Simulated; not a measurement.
# W2Se4, a composed functional: a self-consistent calculation at fixed positions

Program: an electronic-structure code (development build), plane waves with its own PAW datasets. The cell is strained, with displaced atoms. It was generated, and needn't be a real material.

## Input

Lengths are in Å, energies in eV and positions fractional. Keys for the starting density, mixing and convergence are left out.

```yaml
crystal:
  lattice:
    - [3.290201, 0.0025, 0.096491]
    - [-1.642935, 2.882089, -0.125124]
    - [0.381026, -0.350541, 13.131412]
  atoms:
    - { symbol: W, position: [0.332064, 0.657765, 0.24994], spin: 1.0 }
    - { symbol: W, position: [0.677123, 0.324409, 0.743005], spin: 1.0 }
    - { symbol: Se, position: [0.305101, 0.660641, 0.625129], spin: 0.0 }
    - { symbol: Se, position: [0.676135, 0.27512, 0.11627], spin: 0.0 }
    - { symbol: Se, position: [0.338198, 0.652961, 0.882271], spin: 0.0 }
    - { symbol: Se, position: [0.670987, 0.363128, 0.383623], spin: 0.0 }
kpoints:
  mp_grid: { grid: [4, 4, 1], shift: [0, 0, 0] }
magnetization:
  spin_polarized: true
scf:
  occupations: { method: fermi_dirac }
hamiltonian:
  pseudopotentials: { kind: paw }
  xc: { exchange: pbe, correlation: pbe, exx: { coeff: 0.111 } }
basis:
  ecutwfc: 420
```

## Result

The hybrid ran on the mesh above. Its free energy and density were then corrected to a 6×6×2 mesh, by adding the change that a PBE run showed between the two meshes.

- Free energy: -42649.5815 eV per cell, -7108.2636 eV per atom (its zero depends on the PAW datasets)
- Valence electrons: 92
- k-points at the start of the run: 10
- Spin: collinear, with every site's spin moment under 0.01 μB

Electrons near each atom are the smooth valence density's integral over a sphere (radii in Å: W 1.40, Se 1.40). The spheres may overlap, only waves up to 11 Å⁻¹ are summed, and the values aren't ionic charges.

| Atom | Electrons |
|---|---|
| W 1 | 12.39 |
| W 2 | 12.56 |
| Se 3 | 15.40 |
| Se 4 | 15.13 |
| Se 5 | 15.05 |
| Se 6 | 15.13 |

Long-wave Fourier components of the smooth valence density, as its integral over the cell times exp(-iG·r), in electrons:

| h k l | d, Å | Re | Im |
|---|---|---|---|
| 0 0 1 | 13.101 | -0.08 | 0.71 |
| 0 0 2 | 6.550 | -19.5 | -1.11 |
| 0 0 3 | 4.367 | 2.68 | -1.53 |
| 0 0 4 | 3.275 | -29.2 | 3.50 |
| 0 1 0 | 2.880 | -27.2 | -1.24 |
| 1 0 0 | 2.859 | -25.3 | 0.01 |
| 1 -1 0 | 2.850 | -30.2 | 2.60 |
| 0 1 -1 | 2.845 | 16.0 | 0.23 |
| 1 -1 1 | 2.830 | -13.3 | 4.04 |
| 1 0 1 | 2.808 | 12.1 | 0.80 |
| 0 1 1 | 2.782 | -8.95 | -3.12 |
| 1 0 -1 | 2.779 | -14.4 | -0.30 |
| 1 -1 -1 | 2.741 | 9.56 | 4.31 |
| 0 1 -2 | 2.690 | 7.36 | 4.23 |

This state isn't known to be the ground state.
